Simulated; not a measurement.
# Mn2P2Li2, r2SCAN0: a self-consistent calculation at fixed positions

Program: an electronic-structure code (development build), plane waves with its own PAW datasets. The cell is a known structure type with other elements put in, then strained and with its atoms displaced. It was generated, and needn't be a real material.

## Input

Lengths are in Å, energies in eV and positions fractional. Keys for the starting density, mixing and convergence are left out.

```yaml
crystal:
  lattice:
    - [4.272363, 0.057579, 0.109841]
    - [0.057579, 4.213872, -0.00579]
    - [0.158316, -0.008346, 5.850354]
  atoms:
    - { symbol: Mn, position: [0.989295, 0.026747, 0.956073], spin: 4.5 }
    - { symbol: Mn, position: [0.493256, 0.486594, 0.011455], spin: -4.5 }
    - { symbol: P, position: [0.004689, 0.464974, 0.779924], spin: 0.0 }
    - { symbol: P, position: [0.462844, 0.973477, 0.253202], spin: 0.0 }
    - { symbol: Li, position: [0.948935, 0.95468, 0.48956], spin: 0.0 }
    - { symbol: Li, position: [0.499891, 0.480527, 0.512375], spin: 0.0 }
kpoints:
  mp_grid: { grid: [2, 2, 1], shift: [0, 0, 0] }
magnetization:
  spin_polarized: true
scf:
  occupations: { method: gaussian, width: 0.015 }
hamiltonian:
  pseudopotentials: { kind: paw }
  xc: r2scan0
basis:
  ecutwfc: 500
```

## Result

The hybrid ran on the mesh above. Its free energy and density were then corrected to a 4×4×3 mesh, by adding the change that an r2SCAN run showed between the two meshes.

- Free energy: -9737.6184 eV per cell, -1622.9364 eV per atom (its zero depends on the PAW datasets)
- Valence electrons: 46
- k-points at the start of the run: 4
- Spin: collinear
- Total spin moment of the cell: about 0.0 μB

Electrons near each atom are the smooth valence density's integral over a sphere (radii in Å: Mn 1.40, P 1.39, Li 1.40). The spheres may overlap, only waves up to 11 Å⁻¹ are summed, and the values aren't ionic charges. The spin moments are the program's own, from other spheres that don't overlap.

| Atom | Electrons | Spin moment, μB |
|---|---|---|
| Mn 1 | 14.26 | 3.90 |
| Mn 2 | 14.09 | -4.24 |
| P 3 | 4.94 | 0.00 |
| P 4 | 4.62 | 0.02 |
| Li 5 | 2.74 | -0.01 |
| Li 6 | 2.73 | 0.01 |

Long-wave Fourier components of the smooth valence density, as its integral over the cell times exp(-iG·r), in electrons:

| h k l | d, Å | Re | Im |
|---|---|---|---|
| 0 0 1 | 5.844 | 21.8 | 2.58 |
| 1 0 0 | 4.267 | -0.02 | 0.14 |
| 0 1 0 | 4.213 | -0.16 | -2.90 |
| 1 0 1 | 3.536 | -0.48 | 8.22 |
| 0 1 -1 | 3.424 | -2.40 | -1.98 |
| 0 1 1 | 3.411 | 0.49 | -4.31 |
| 1 0 -1 | 3.362 | 0.85 | -8.40 |
| 1 1 0 | 3.039 | 20.4 | 0.40 |
| 1 -1 0 | 2.958 | 20.3 | 2.18 |
| 0 0 2 | 2.922 | 19.0 | 4.59 |
| 1 1 1 | 2.736 | 15.7 | 0.91 |
| 1 -1 1 | 2.682 | 13.8 | 3.91 |
| 1 1 -1 | 2.659 | 15.1 | -2.87 |
| 1 -1 -1 | 2.598 | 15.5 | 0.07 |

This state isn't known to be the ground state.
